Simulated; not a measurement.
# OsO3Tl, PBEsol +U: a self-consistent calculation at fixed positions

Program: an electronic-structure code (development build), plane waves with its own PAW datasets. The cell is a known structure type with other elements put in, at an estimated volume. It was generated, and needn't be a real material.

## Input

Lengths are in Å, energies in eV and positions fractional. Keys for the starting density, mixing and convergence are left out.

```yaml
crystal:
  lattice:
    - [3.86193988, 0.0, 0.0]
    - [0.0, 3.86193988, 0.0]
    - [0.0, 0.0, 3.86193988]
  atoms:
    - { symbol: Os, position: [0.0, 0.0, 0.0], spin: 3.0 }
    - { symbol: O, position: [0.5, 0.0, 0.0] }
    - { symbol: O, position: [0.0, 0.5, 0.0] }
    - { symbol: O, position: [0.0, 0.0, 0.5] }
    - { symbol: Tl, position: [0.5, 0.5, 0.5] }
kpoints:
  mp_grid: { grid: [5, 5, 5], shift: [0.5, 0.5, 0.5] }
magnetization:
  spin_polarized: true
scf:
  occupations: { method: fermi_dirac, width: 0.0292 }
hamiltonian:
  pseudopotentials: { kind: paw }
  xc: pbesol
  hubbard:
    projectors: all-electron-ortho-atomic
    sites: [{ species: Os, l: d, u_eff: 1.16 }]
basis:
  ecutwfc: 420
```

## Result

- Free energy: -24224.3959 eV per cell, -4844.8792 eV per atom (its zero depends on the PAW datasets)
- Energy extrapolated to zero smearing: -24224.3932 eV per cell
- Valence electrons: 47
- k-points at the start of the run: 10
- Spin: collinear, with every site's spin moment under 0.01 μB

Electrons near each atom are the smooth valence density's integral over a sphere (radii in Å: Os 1.40, O 0.95, Tl 1.40). The spheres may overlap, only waves up to 11 Å⁻¹ are summed, and the values aren't ionic charges.

| Atom | Electrons |
|---|---|
| Os 1 | 15.81 |
| O 2 | 5.75 |
| O 3 | 5.75 |
| O 4 | 5.75 |
| Tl 5 | 11.28 |

Eigenvalues of the Hubbard occupation matrices (spin up; spin down):

- Os 1 5d: 0.40 0.40 0.73 0.73 0.73; 0.40 0.40 0.73 0.73 0.73

Long-wave Fourier components of the smooth valence density, as its integral over the cell times exp(-iG·r), in electrons:

| h k l | d, Å | Re | Im |
|---|---|---|---|
| 0 0 1 | 3.862 | 7.27 | 0.00 |
| 0 1 0 | 3.862 | 7.27 | 0.00 |
| 1 0 0 | 3.862 | 7.27 | 0.00 |
| 0 1 1 | 2.731 | 10.1 | 0.00 |
| 0 1 -1 | 2.731 | 10.1 | 0.00 |
| 1 0 1 | 2.731 | 10.1 | 0.00 |
| 1 0 -1 | 2.731 | 10.1 | 0.00 |
| 1 1 0 | 2.731 | 10.1 | 0.00 |
| 1 -1 0 | 2.731 | 10.1 | 0.00 |
| 1 1 1 | 2.230 | -8.78 | 0.00 |
| 1 1 -1 | 2.230 | -8.78 | 0.00 |
| 1 -1 1 | 2.230 | -8.78 | 0.00 |
| 1 -1 -1 | 2.230 | -8.78 | 0.00 |
| 0 0 2 | 1.931 | 16.8 | 0.00 |

This state isn't known to be the ground state.
